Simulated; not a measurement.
# KMgF3, r2SCAN: a self-consistent calculation at fixed positions

Program: an electronic-structure code (development build), plane waves with its own PAW datasets. The cell is a slab in vacuum. It was generated, and needn't be a real material.

## Input

Lengths are in Å, energies in eV and positions fractional. Keys for the starting density, mixing and convergence are left out.

```yaml
crystal:
  lattice:
    - [3.952017, 0.0, 0.0]
    - [-0.09404, -3.91745, 0.0]
    - [0.0, 0.0, 15.014078]
  atoms:
    - { symbol: K, position: [0.506118, 0.502483, 0.196236] }
    - { symbol: Mg, position: [0.99681, 0.983141, 0.062408] }
    - { symbol: F, position: [0.027966, 0.950392, 0.206578] }
    - { symbol: F, position: [0.030172, 0.480357, 0.070379] }
    - { symbol: F, position: [0.51005, 0.972355, 0.063067] }
kpoints:
  mp_grid: { grid: [5, 5, 1], shift: [0.5, 0.0, 0.0] }
magnetization:
  spin_polarized: false
scf:
  occupations: { method: fermi_dirac }
  lower_state_search: "off"
hamiltonian:
  pseudopotentials: { kind: paw }
  xc: r2scan
basis:
  ecutwfc: 500
```

## Result

- Free energy: -5905.9194 eV per cell, -1181.1839 eV per atom (its zero depends on the PAW datasets)
- Energy extrapolated to zero smearing: -5905.9194 eV per cell
- Valence electrons: 40
- k-points at the start of the run: 13
- Spin: not polarised

Electrons near each atom are the smooth valence density's integral over a sphere (radii in Å: K 1.40, Mg 1.40, F 0.96). The spheres may overlap, only waves up to 11 Å⁻¹ are summed, and the values aren't ionic charges.

| Atom | Electrons |
|---|---|
| K 1 | 7.85 |
| Mg 2 | 9.58 |
| F 3 | 6.72 |
| F 4 | 6.78 |
| F 5 | 6.78 |

Long-wave Fourier components of the smooth valence density, as its integral over the cell times exp(-iG·r), in electrons:

| h k l | d, Å | Re | Im |
|---|---|---|---|
| 0 0 1 | 15.014 | 26.5 | -24.4 |
| 0 0 2 | 7.507 | 3.46 | -25.3 |
| 0 0 3 | 5.005 | -3.58 | -12.0 |
| 1 0 0 | 3.951 | 7.61 | -1.48 |
| 0 1 0 | 3.917 | 7.41 | 3.14 |
| 1 0 1 | 3.821 | 5.31 | -4.14 |
| 1 0 -1 | 3.821 | 7.54 | 2.63 |
| 0 1 1 | 3.791 | 8.92 | -1.10 |
| 0 1 -1 | 3.791 | 4.27 | 4.25 |
| 0 0 4 | 3.753 | 2.91 | -8.51 |
| 1 0 2 | 3.496 | 3.20 | -4.68 |
| 1 0 -2 | 3.496 | 4.99 | 5.46 |
| 0 1 2 | 3.473 | 6.80 | -5.08 |
| 0 1 -2 | 3.473 | 3.34 | 3.39 |

This state isn't known to be the ground state.
